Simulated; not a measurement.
# Si2Ir2La, PBEsol +U with spin-orbit coupling: a self-consistent calculation at fixed positions

Program: an electronic-structure code (development build), plane waves with its own PAW datasets. The cell is strained, with displaced atoms. It was generated, and needn't be a real material.

## Input

Lengths are in Å, energies in eV and positions fractional. Keys for the starting density, mixing and convergence are left out.

```yaml
crystal:
  lattice:
    - [0.016059, 4.180586, -0.022546]
    - [4.151863, 0.016059, 0.017958]
    - [2.061486, 2.126541, -5.241001]
  atoms:
    - { symbol: Si, position: [0.372456, 0.381916, 0.24433] }
    - { symbol: Si, position: [0.627743, 0.624619, 0.744802] }
    - { symbol: Ir, position: [0.752506, 0.253456, 0.499744] }
    - { symbol: Ir, position: [0.261058, 0.755515, 0.497973] }
    - { symbol: La, position: [0.999485, 0.997073, 0.000343] }
kpoints:
  mp_grid: { grid: [5, 5, 4], shift: [0.5, 0.5, 0.0] }
magnetization:
  noncollinear: true
  spin_orbit: true
scf:
  occupations: { method: fermi_dirac }
hamiltonian:
  pseudopotentials: { kind: paw_fr }
  xc: pbesol
  hubbard:
    projectors: all-electron-ortho-atomic
    sites: [{ species: Ir, l: d, u_eff: 3.11 }]
    double_counting: amf
basis:
  ecutwfc: 420
```

## Result

- Free energy: -31075.3460 eV per cell, -6215.0692 eV per atom (its zero depends on the PAW datasets)
- Energy extrapolated to zero smearing: -31075.3163 eV per cell
- Valence electrons: 53
- k-points at the start of the run: 51
- Spin: spinor wavefunctions, with every site's spin moment under 0.01 μB

Electrons near each atom are the smooth valence density's integral over a sphere (radii in Å: Si 1.40, Ir 1.40, La 1.40). The spheres may overlap, only waves up to 11 Å⁻¹ are summed, and the values aren't ionic charges.

| Atom | Electrons |
|---|---|
| Si 1 | 3.74 |
| Si 2 | 3.80 |
| Ir 3 | 16.10 |
| Ir 4 | 16.09 |
| La 5 | 8.24 |

Eigenvalues of the Hubbard occupation matrices (spin and orbital together):

- Ir 3 5d: 0.65 0.65 0.77 0.77 0.82 0.82 0.87 0.87 0.89 0.89
- Ir 4 5d: 0.65 0.65 0.77 0.77 0.82 0.82 0.87 0.87 0.89 0.89

Long-wave Fourier components of the smooth valence density, as its integral over the cell times exp(-iG·r), in electrons:

| h k l | d, Å | Re | Im |
|---|---|---|---|
| 0 0 1 | 5.238 | -20.6 | -0.22 |
| 1 0 1 | 3.897 | 3.65 | -0.10 |
| 0 1 0 | 3.871 | 3.25 | 0.16 |
| 1 0 0 | 3.868 | 2.54 | 0.05 |
| 0 1 1 | 3.848 | 3.18 | 0.06 |
| 1 1 1 | 2.957 | -13.7 | 1.37 |
| 1 -1 0 | 2.934 | -13.7 | 0.27 |
| 1 0 2 | 2.695 | 4.00 | 0.08 |
| 0 1 -1 | 2.684 | 4.00 | 0.02 |
| 1 0 -1 | 2.666 | 4.75 | -0.04 |
| 0 1 2 | 2.661 | 4.08 | 0.10 |
| 0 0 2 | 2.619 | 18.6 | 0.13 |
| 1 1 2 | 2.577 | 19.6 | -0.91 |
| 1 -1 1 | 2.575 | 19.6 | -0.17 |

This state isn't known to be the ground state.
